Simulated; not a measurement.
# Sc5Pt4Si6, BLYP: a self-consistent calculation at fixed positions

Program: an electronic-structure code (development build), plane waves with its own PAW datasets. The cell is a known structure type with other elements put in, then strained and with its atoms displaced. It was generated, and needn't be a real material.

## Input

Lengths are in Å, energies in eV and positions fractional. Keys for the starting density, mixing and convergence are left out.

```yaml
crystal:
  lattice:
    - [-1.997336, 4.664782, 6.479647]
    - [3.930022, -0.004906, -0.016011]
    - [1.985665, 4.653632, -6.475158]
  atoms:
    - { symbol: Sc, position: [0.998455, 0.992608, 0.004129] }
    - { symbol: Sc, position: [0.276047, 0.288191, 0.725006] }
    - { symbol: Sc, position: [0.731567, 0.725513, 0.282959] }
    - { symbol: Sc, position: [0.663686, 0.493065, 0.659585] }
    - { symbol: Sc, position: [0.330314, 0.502836, 0.32952] }
    - { symbol: Pt, position: [0.431012, 0.137065, 0.096184] }
    - { symbol: Pt, position: [0.890955, 0.166175, 0.572865] }
    - { symbol: Pt, position: [0.567335, 0.83058, 0.897789] }
    - { symbol: Pt, position: [0.098149, 0.800025, 0.438246] }
    - { symbol: Si, position: [0.735667, 0.382683, 0.008611] }
    - { symbol: Si, position: [0.965177, 0.354906, 0.268018] }
    - { symbol: Si, position: [0.279191, 0.65752, 0.986675] }
    - { symbol: Si, position: [0.024834, 0.653308, 0.733148] }
    - { symbol: Si, position: [0.420785, 0.918098, 0.601672] }
    - { symbol: Si, position: [0.577131, 0.115818, 0.389719] }
kpoints:
  mp_grid: { grid: [3, 5, 3], shift: [0.0, 0.5, 0.0] }
magnetization:
  spin_polarized: false
scf:
  occupations: { method: fermi_dirac }
  lower_state_search: "off"
hamiltonian:
  pseudopotentials: { kind: paw }
  xc: blyp
basis:
  ecutwfc: 420
```

## Result

- Free energy: -64754.5558 eV per cell, -4316.9704 eV per atom (its zero depends on the PAW datasets)
- Energy extrapolated to zero smearing: -64754.4852 eV per cell
- Valence electrons: 151
- k-points at the start of the run: 23
- Spin: not polarised

Electrons near each atom are the smooth valence density's integral over a sphere (radii in Å: Sc 1.40, Pt 1.40, Si 1.40). The spheres may overlap, only waves up to 11 Å⁻¹ are summed, and the values aren't ionic charges.

| Atom | Electrons |
|---|---|
| Sc 1 | 9.49 |
| Sc 2 | 9.83 |
| Sc 3 | 9.86 |
| Sc 4 | 9.81 |
| Sc 5 | 9.77 |
| Pt 6 | 17.48 |
| Pt 7 | 17.31 |
| Pt 8 | 17.42 |
| Pt 9 | 17.30 |
| Si 10 | 3.92 |
| Si 11 | 3.90 |
| Si 12 | 4.09 |
| Si 13 | 3.86 |
| Si 14 | 4.07 |
| Si 15 | 4.11 |

Long-wave Fourier components of the smooth valence density, as its integral over the cell times exp(-iG·r), in electrons:

| h k l | d, Å | Re | Im |
|---|---|---|---|
| 1 0 0 | 7.565 | -6.82 | 0.94 |
| 0 0 1 | 7.558 | -6.45 | 1.01 |
| 1 0 -1 | 6.469 | -21.2 | -0.84 |
| 1 0 1 | 4.659 | -34.5 | -1.91 |
| 2 0 -1 | 3.915 | 8.28 | 0.88 |
| 1 0 -2 | 3.913 | 8.22 | 1.05 |
| 2 0 0 | 3.782 | 11.2 | 1.81 |
| 0 0 2 | 3.779 | 12.4 | -0.89 |
| 1 -1 -1 | 3.769 | 16.0 | -1.62 |
| 0 1 0 | 3.752 | 13.0 | 2.97 |
| 1 -1 0 | 3.624 | 10.5 | 0.19 |
| 0 1 1 | 3.618 | 21.2 | 0.12 |
| 2 0 -2 | 3.235 | -0.05 | -1.13 |
| 2 -1 -1 | 3.173 | 4.32 | 1.34 |

This state isn't known to be the ground state.
